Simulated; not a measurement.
# Ba2Zn2S2O2, a composed functional: a self-consistent calculation at fixed positions

Program: an electronic-structure code (development build), plane waves with its own PAW datasets. The cell is strained, with displaced atoms. It was generated, and needn't be a real material.

## Input

Lengths are in Å, energies in eV and positions fractional. Keys for the starting density, mixing and convergence are left out.

```yaml
crystal:
  lattice:
    - [3.952256, 0.143292, 0.087813]
    - [1.743677, -6.45486, 0.095594]
    - [-0.13559, 0.049198, -6.112125]
  atoms:
    - { symbol: Ba, position: [0.38242, 0.218094, 0.750774] }
    - { symbol: Ba, position: [0.603694, 0.789545, 0.250459] }
    - { symbol: Zn, position: [0.103626, 0.801417, 0.744321] }
    - { symbol: Zn, position: [0.888562, 0.199433, 0.259249] }
    - { symbol: S, position: [0.69416, 0.614401, 0.74291] }
    - { symbol: S, position: [0.29515, 0.383041, 0.244905] }
    - { symbol: O, position: [0.002349, 0.007401, 0.997053] }
    - { symbol: O, position: [0.001907, 0.999892, 0.499522] }
kpoints:
  mp_grid: { grid: [5, 3, 3], shift: [0.0, 0.5, 0.0] }
magnetization:
  spin_polarized: false
scf:
  occupations: { method: fermi_dirac }
  lower_state_search: "off"
hamiltonian:
  pseudopotentials: { kind: paw }
  xc: { exchange: slater, correlation: pbe }
basis:
  ecutwfc: 420
```

## Result

- Free energy: -20667.1329 eV per cell, -2583.3916 eV per atom (its zero depends on the PAW datasets)
- Energy extrapolated to zero smearing: -20667.1329 eV per cell
- Valence electrons: 68
- k-points at the start of the run: 23
- Spin: not polarised

Electrons near each atom are the smooth valence density's integral over a sphere (radii in Å: Ba 1.40, Zn 1.40, S 1.32, O 0.95). The spheres may overlap, only waves up to 11 Å⁻¹ are summed, and the values aren't ionic charges.

| Atom | Electrons |
|---|---|
| Ba 1 | 7.36 |
| Ba 2 | 7.35 |
| Zn 3 | 11.65 |
| Zn 4 | 11.69 |
| S 5 | 5.31 |
| S 6 | 5.32 |
| O 7 | 5.54 |
| O 8 | 5.57 |

Long-wave Fourier components of the smooth valence density, as the integral over the cell of the density times exp(-iG·r), in electrons:

| h k l | d, Å | Re | Im |
|---|---|---|---|
| 0 1 0 | 6.513 | 14.1 | -0.44 |
| 0 0 1 | 6.107 | -1.04 | 0.10 |
| 0 1 -1 | 4.496 | 12.8 | -0.13 |
| 0 1 1 | 4.415 | -13.3 | -0.48 |
| 1 0 0 | 3.851 | 14.9 | -0.20 |
| 1 1 0 | 3.699 | 15.2 | -0.29 |
| 1 0 -1 | 3.316 | -10.9 | -0.78 |
| 0 2 0 | 3.256 | -11.0 | -0.01 |
| 1 1 -1 | 3.233 | 8.02 | 0.08 |
| 1 0 1 | 3.202 | 9.54 | -0.01 |
| 1 1 1 | 3.099 | -9.26 | 0.07 |
| 0 0 2 | 3.053 | -20.0 | 0.23 |
| 1 -1 0 | 3.030 | 11.0 | 0.26 |
| 0 2 -1 | 2.896 | 2.69 | -0.18 |

This state isn't known to be the ground state.
